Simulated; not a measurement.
# O2NiNa, PBE: a self-consistent calculation at fixed positions

Program: an electronic-structure code (development build), plane waves with its own PAW datasets. The cell is strained, with displaced atoms. It was generated, and needn't be a real material.

## Input

Lengths are in Å, energies in eV and positions fractional. Keys for the starting density, mixing and convergence are left out.

```yaml
crystal:
  lattice:
    - [-0.025887, 2.92034, -0.006188]
    - [2.69855, -1.484292, 0.001358]
    - [-0.722342, 1.477902, -5.191791]
  atoms:
    - { symbol: O, position: [0.400959, 0.809204, 0.202615] }
    - { symbol: O, position: [0.75639, 0.299993, 0.773177] }
    - { symbol: Ni, position: [0.983745, 0.986263, 0.999685] }
    - { symbol: Na, position: [0.500228, 0.530553, 0.495046] }
kpoints:
  mp_grid: { grid: [7, 7, 4], shift: [0.5, 0.0, 0.0] }
magnetization:
  spin_polarized: false
scf:
  occupations: { method: fermi_dirac }
  lower_state_search: "off"
hamiltonian:
  pseudopotentials: { kind: paw }
  xc: pbe
basis:
  ecutwfc: 420
```

## Result

- Free energy: -8459.4693 eV per cell, -2114.8673 eV per atom (its zero depends on the PAW datasets)
- Energy extrapolated to zero smearing: -8459.4049 eV per cell
- Valence electrons: 39
- k-points at the start of the run: 99
- Spin: not polarised

Electrons near each atom are the smooth valence density's integral over a sphere (radii in Å: O 0.95, Ni 1.38, Na 1.40). The spheres may overlap, only waves up to 11 Å⁻¹ are summed, and the values aren't ionic charges.

| Atom | Electrons |
|---|---|
| O 1 | 5.71 |
| O 2 | 5.59 |
| Ni 3 | 18.28 |
| Na 4 | 8.74 |

Long-wave Fourier components of the smooth valence density, as its integral over the cell times exp(-iG·r), in electrons:

| h k l | d, Å | Re | Im |
|---|---|---|---|
| 0 0 1 | 5.189 | 10.6 | 0.00 |
| 0 1 0 | 2.661 | 6.59 | 2.20 |
| 0 0 2 | 2.595 | 11.5 | -0.68 |
| 1 -1 1 | 2.544 | 7.90 | -1.26 |
| 0 1 -1 | 2.509 | 11.3 | 2.77 |
| 1 0 0 | 2.504 | 3.01 | 2.85 |
| 1 -1 0 | 2.463 | 11.2 | 2.42 |
| 1 0 1 | 2.435 | 11.3 | 4.45 |
| 0 1 1 | 2.248 | 23.6 | -1.70 |
| 1 -1 2 | 2.139 | 22.9 | 1.62 |
| 1 0 -1 | 2.110 | 20.7 | -1.85 |
| 1 -1 -1 | 2.002 | 1.74 | 0.09 |
| 0 1 -2 | 1.997 | 2.92 | 3.48 |
| 1 0 2 | 1.992 | 5.14 | 0.77 |

This state isn't known to be the ground state.
